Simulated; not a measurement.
# Se8Hf4, a composed functional: a self-consistent calculation at fixed positions

Program: an electronic-structure code (development build), plane waves with its own PAW datasets. The cell is a known structure type with other elements put in, then strained and with its atoms displaced. It was generated, and needn't be a real material.

## Input

Lengths are in Å, energies in eV and positions fractional. Keys for the starting density, mixing and convergence are left out.

```yaml
crystal:
  lattice:
    - [6.117617, -0.007973, 0.009129]
    - [-3.065713, 5.289517, 0.007525]
    - [0.014881, 0.022755, 9.931631]
  atoms:
    - { symbol: Se, position: [0.975821, 0.022298, 0.987383] }
    - { symbol: Se, position: [0.992745, 0.994895, 0.483552] }
    - { symbol: Hf, position: [0.335031, 0.711309, 0.063374] }
    - { symbol: Hf, position: [0.726508, 0.339492, 0.5778] }
    - { symbol: Hf, position: [0.330188, 0.658575, 0.418302] }
    - { symbol: Hf, position: [0.643292, 0.33949, 0.924729] }
    - { symbol: Se, position: [0.821114, 0.691361, 0.260867] }
    - { symbol: Se, position: [0.13671, 0.777975, 0.724021] }
    - { symbol: Se, position: [0.412386, 0.22274, 0.251562] }
    - { symbol: Se, position: [0.17212, 0.310879, 0.745352] }
    - { symbol: Se, position: [0.816107, 0.185524, 0.24696] }
    - { symbol: Se, position: [0.623233, 0.807594, 0.764083] }
kpoints:
  mp_grid: { grid: [4, 4, 2], shift: [0.5, 0.5, 0.0] }
magnetization:
  spin_polarized: false
scf:
  occupations: { method: fermi_dirac, width: 0.0924 }
  lower_state_search: "off"
hamiltonian:
  pseudopotentials: { kind: paw }
  xc: { exchange: { rpw86: 0.78, slater: 0.22 }, correlation: pbe }
basis:
  ecutwfc: 420
```

## Result

- Free energy: -106554.7283 eV per cell, -8879.5607 eV per atom (its zero depends on the PAW datasets)
- Energy extrapolated to zero smearing: -106554.5288 eV per cell
- Valence electrons: 232
- k-points at the start of the run: 16
- Spin: not polarised

Electrons near each atom are the smooth valence density's integral over a sphere (radii in Å: Se 1.40, Hf 1.40). The spheres may overlap, only waves up to 11 Å⁻¹ are summed, and the values aren't ionic charges.

| Atom | Electrons |
|---|---|
| Se 1 | 14.70 |
| Se 2 | 14.74 |
| Hf 3 | 23.49 |
| Hf 4 | 23.52 |
| Hf 5 | 23.50 |
| Hf 6 | 23.49 |
| Se 7 | 14.74 |
| Se 8 | 14.74 |
| Se 9 | 14.79 |
| Se 10 | 14.73 |
| Se 11 | 14.77 |
| Se 12 | 14.71 |

Long-wave Fourier components of the smooth valence density, as the integral over the cell of the density times exp(-iG·r), in electrons:

| h k l | d, Å | Re | Im |
|---|---|---|---|
| 0 0 1 | 9.931 | -1.00 | 0.57 |
| 1 -1 0 | 5.301 | -12.5 | 3.66 |
| 1 0 0 | 5.289 | -6.00 | 8.42 |
| 0 1 0 | 5.285 | -8.45 | 1.44 |
| 0 0 2 | 4.966 | -2.50 | 6.42 |
| 1 0 1 | 4.678 | -17.2 | 6.36 |
| 1 -1 1 | 4.677 | 9.00 | -0.87 |
| 1 -1 -1 | 4.676 | -3.00 | -1.43 |
| 0 1 1 | 4.675 | 13.6 | -4.45 |
| 1 0 -1 | 4.659 | -8.62 | -7.73 |
| 0 1 -1 | 4.657 | -1.85 | 3.31 |
| 1 0 2 | 3.629 | -1.07 | -11.0 |
| 0 1 2 | 3.627 | -1.95 | 0.65 |
| 1 -1 2 | 3.624 | -16.3 | 21.6 |

This state isn't known to be the ground state.
